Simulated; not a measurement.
# Li2P2H4O4F12Cs2I4Mo2, PBE: a self-consistent calculation at fixed positions

Program: an electronic-structure code (development build), plane waves with its own PAW datasets. The cell is a stack of two films. It was generated, and needn't be a real material.

## Input

Lengths are in Å, energies in eV and positions fractional. Keys for the starting density, mixing and convergence are left out.

```yaml
crystal:
  lattice:
    - [5.940029, -0.052732, 0.023178]
    - [-2.891401, -4.950859, -0.119779]
    - [0.075534, 0.409157, 19.019748]
  atoms:
    - { symbol: Li, position: [0.947319, 0.60445, 0.157994] }
    - { symbol: Li, position: [0.956204, 0.104388, 0.158014] }
    - { symbol: P, position: [0.453388, 0.105029, 0.093857] }
    - { symbol: P, position: [0.451121, 0.594161, 0.22944] }
    - { symbol: H, position: [0.445539, 0.909937, 0.06077] }
    - { symbol: H, position: [0.009401, 0.217744, 0.018225] }
    - { symbol: H, position: [0.005972, 0.557913, 0.0173] }
    - { symbol: H, position: [0.44701, 0.270079, 0.054435] }
    - { symbol: O, position: [0.722734, 0.242075, 0.128867] }
    - { symbol: O, position: [0.201877, 0.474308, 0.19689] }
    - { symbol: O, position: [0.174441, 0.962035, 0.12036] }
    - { symbol: O, position: [0.743723, 0.748354, 0.196462] }
    - { symbol: F, position: [0.742503, 0.246326, 0.584215] }
    - { symbol: F, position: [0.423467, 0.572459, 0.930875] }
    - { symbol: F, position: [0.932836, 0.619208, 0.389473] }
    - { symbol: F, position: [0.614247, 0.946323, 0.741384] }
    - { symbol: F, position: [0.492914, 0.607522, 0.397257] }
    - { symbol: F, position: [0.17098, 0.95333, 0.738554] }
    - { symbol: F, position: [0.314266, 0.254729, 0.579136] }
    - { symbol: F, position: [0.986355, 0.59053, 0.931754] }
    - { symbol: F, position: [0.94734, 0.073268, 0.390008] }
    - { symbol: F, position: [0.611171, 0.40482, 0.74104] }
    - { symbol: F, position: [0.306395, 0.802778, 0.584241] }
    - { symbol: F, position: [0.992215, 0.128538, 0.930898] }
    - { symbol: Cs, position: [0.145648, 0.437355, 0.485389] }
    - { symbol: Cs, position: [0.803195, 0.76991, 0.83217] }
    - { symbol: I, position: [0.466686, 0.100273, 0.403374] }
    - { symbol: I, position: [0.139151, 0.441403, 0.748104] }
    - { symbol: I, position: [0.803687, 0.779033, 0.577161] }
    - { symbol: I, position: [0.449583, 0.094842, 0.923311] }
    - { symbol: Mo, position: [0.792947, 0.752201, 0.318356] }
    - { symbol: Mo, position: [0.451842, 0.09416, 0.663661] }
kpoints:
  mp_grid: { grid: [4, 4, 1], shift: [0.0, 0.5, 0.5] }
magnetization:
  spin_polarized: false
scf:
  occupations: { method: fermi_dirac, width: 0.0627 }
  lower_state_search: "off"
hamiltonian:
  pseudopotentials: { kind: paw }
  xc: pbe
basis:
  ecutwfc: 420
```

## Result

- Free energy: -65247.4535 eV per cell, -2038.9829 eV per atom (its zero depends on the PAW datasets)
- Energy extrapolated to zero smearing: -65247.2602 eV per cell
- Valence electrons: 242
- k-points at the start of the run: 8
- Spin: not polarised

Electrons near each atom are the smooth valence density's integral over a sphere (radii in Å: Li 1.40, P 1.39, H 0.66, O 0.95, F 0.96, Cs 1.40, I 1.40, Mo 1.40). The spheres may overlap, only waves up to 11 Å⁻¹ are summed, and the values aren't ionic charges.

| Atom | Electrons |
|---|---|
| Li 1 | 3.57 |
| Li 2 | 3.42 |
| P 3 | 8.02 |
| P 4 | 7.19 |
| H 5 | 0.93 |
| H 6 | 0.39 |
| H 7 | 0.39 |
| H 8 | 0.92 |
| O 9 | 5.88 |
| O 10 | 5.95 |
| O 11 | 5.88 |
| O 12 | 5.76 |
| F 13 | 6.60 |
| F 14 | 6.52 |
| F 15 | 6.66 |
| F 16 | 6.61 |
| F 17 | 6.62 |
| F 18 | 6.64 |
| F 19 | 6.61 |
| F 20 | 6.51 |
| F 21 | 6.65 |
| F 22 | 6.65 |
| F 23 | 6.65 |
| F 24 | 6.52 |
| Cs 25 | 6.80 |
| Cs 26 | 6.80 |
| I 27 | 14.94 |
| I 28 | 14.89 |
| I 29 | 14.88 |
| I 30 | 14.76 |
| Mo 31 | 12.44 |
| Mo 32 | 12.21 |

Long-wave Fourier components of the smooth valence density, as its integral over the cell times exp(-iG·r), in electrons:

| h k l | d, Å | Re | Im |
|---|---|---|---|
| 0 0 1 | 19.006 | -23.8 | 22.8 |
| 0 0 2 | 9.503 | -5.57 | 6.10 |
| 0 0 3 | 6.335 | 9.41 | -1.31 |
| 1 0 0 | 5.155 | -13.2 | 2.57 |
| 1 -1 0 | 5.044 | 2.21 | -17.5 |
| 1 0 -1 | 4.995 | -10.4 | -0.94 |
| 0 1 0 | 4.973 | 14.6 | 1.29 |
| 1 0 1 | 4.957 | 20.7 | -17.1 |
| 1 -1 1 | 4.911 | -6.37 | -14.4 |
| 0 1 -1 | 4.863 | -15.5 | -14.2 |
| 1 -1 -1 | 4.840 | -11.0 | 16.5 |
| 0 1 1 | 4.761 | 12.9 | -3.26 |
| 0 0 4 | 4.752 | -31.5 | 30.1 |
| 1 0 -2 | 4.560 | 0.28 | -5.38 |

This state isn't known to be the ground state.
